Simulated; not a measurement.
# Mn3Nb3F18, PBE: a self-consistent calculation at fixed positions

Program: an electronic-structure code (development build), plane waves with its own PAW datasets. The cell is a slab in vacuum. It was generated, and needn't be a real material.

## Input

Lengths are in Å, energies in eV and positions fractional. Keys for the starting density, mixing and convergence are left out.

```yaml
crystal:
  lattice:
    - [5.518011, 0.0, 0.0]
    - [2.831689, -15.168828, 0.0]
    - [0.0, 0.0, 21.36940698]
  atoms:
    - { symbol: Mn, position: [0.433583, 0.070721, 0.3977649], spin: 4.5 }
    - { symbol: Mn, position: [0.301663, 0.444134, 0.45784485], spin: 4.5 }
    - { symbol: Mn, position: [0.094798, 0.81399, 0.52962593], spin: 4.5 }
    - { symbol: Nb, position: [0.880683, 0.255745, 0.42991641], spin: 1.0 }
    - { symbol: Nb, position: [0.666335, 0.629955, 0.50589674], spin: 1.0 }
    - { symbol: Nb, position: [0.517501, 0.034294, 0.58366653], spin: 1.0 }
    - { symbol: F, position: [0.185158, 0.846699, 0.44018553] }
    - { symbol: F, position: [0.990515, 0.241726, 0.51377991] }
    - { symbol: F, position: [0.80494, 0.609406, 0.58756269] }
    - { symbol: F, position: [0.133448, 0.074659, 0.6022351] }
    - { symbol: F, position: [0.58238, 0.325634, 0.45793942] }
    - { symbol: F, position: [0.35784, 0.696962, 0.53888825] }
    - { symbol: F, position: [0.006524, 0.361207, 0.42934673] }
    - { symbol: F, position: [0.781067, 0.755119, 0.50893726] }
    - { symbol: F, position: [0.66651, 0.128912, 0.5786124] }
    - { symbol: F, position: [0.587616, 0.646791, 0.41736485] }
    - { symbol: F, position: [0.35352, 0.042697, 0.48708988] }
    - { symbol: F, position: [0.140078, 0.431502, 0.56105138] }
    - { symbol: F, position: [0.199996, 0.190029, 0.39835245] }
    - { symbol: F, position: [0.0161, 0.583983, 0.45384741] }
    - { symbol: F, position: [0.818571, 0.952434, 0.54484717] }
    - { symbol: F, position: [0.773349, 0.129656, 0.42674706] }
    - { symbol: F, position: [0.482059, 0.519591, 0.49583985] }
    - { symbol: F, position: [0.391159, 0.896185, 0.583356] }
kpoints:
  mp_grid: { grid: [4, 2, 1], shift: [0.5, 0.0, 0.0] }
magnetization:
  spin_polarized: true
scf:
  occupations: { method: gaussian, width: 0.068 }
hamiltonian:
  pseudopotentials: { kind: paw }
  xc: pbe
efield:
  axis: 3
  dipole_correction: true
basis:
  ecutwfc: 420
```

## Result

- Free energy: -39907.3383 eV per cell, -1662.8058 eV per atom (its zero depends on the PAW datasets)
- Energy extrapolated to zero smearing: -39907.3238 eV per cell
- Valence electrons: 210
- k-points at the start of the run: 4
- Spin: collinear

Electrons near each atom are the smooth valence density's integral over a sphere (radii in Å: Mn 1.40, Nb 1.40, F 0.96). The spheres may overlap, only waves up to 11 Å⁻¹ are summed, and the values aren't ionic charges. The spin moments are the program's own, from other spheres that don't overlap.

| Atom | Electrons | Spin moment, μB |
|---|---|---|
| Mn 1 | 13.76 | 4.11 |
| Mn 2 | 13.95 | 3.75 |
| Mn 3 | 13.73 | 4.06 |
| Nb 4 | 11.94 | 0.45 |
| Nb 5 | 11.41 | -0.13 |
| Nb 6 | 11.31 | 0.42 |
| F 7 | 6.62 | 0.11 |
| F 8 | 6.66 | 0.04 |
| F 9 | 6.66 | 0.01 |
| F 10 | 6.61 | 0.02 |
| F 11 | 6.75 | 0.03 |
| F 12 | 6.72 | 0.01 |
| F 13 | 6.75 | 0.03 |
| F 14 | 6.67 | 0.02 |
| F 15 | 6.72 | -0.01 |
| F 16 | 6.66 | 0.01 |
| F 17 | 6.66 | 0.06 |
| F 18 | 6.56 | 0.15 |
| F 19 | 6.75 | 0.05 |
| F 20 | 6.63 | 0.01 |
| F 21 | 6.66 | 0.05 |
| F 22 | 6.66 | 0.04 |
| F 23 | 6.73 | 0.05 |
| F 24 | 6.61 | 0.00 |

Long-wave Fourier components of the smooth valence density, as the integral over the cell of the density times exp(-iG·r), in electrons:

| h k l | d, Å | Re | Im |
|---|---|---|---|
| 0 0 1 | 21.369 | -192 | -7.39 |
| 0 1 0 | 15.169 | 11.3 | -6.72 |
| 0 1 1 | 12.369 | -22.6 | 11.2 |
| 0 1 -1 | 12.369 | 10.5 | -5.55 |
| 0 0 2 | 10.685 | 143 | 12.2 |
| 0 1 2 | 8.735 | 21.7 | -8.89 |
| 0 1 -2 | 8.735 | -35.9 | 23.1 |
| 0 2 0 | 7.584 | 6.99 | -24.8 |
| 0 2 1 | 7.148 | -7.40 | 29.0 |
| 0 2 -1 | 7.148 | -2.11 | 9.55 |
| 0 0 3 | 7.123 | -79.2 | -13.0 |
| 0 1 3 | 6.448 | -12.3 | 3.09 |
| 0 1 -3 | 6.448 | 56.0 | -40.8 |
| 0 2 2 | 6.185 | 2.72 | -21.2 |

This state isn't known to be the ground state.
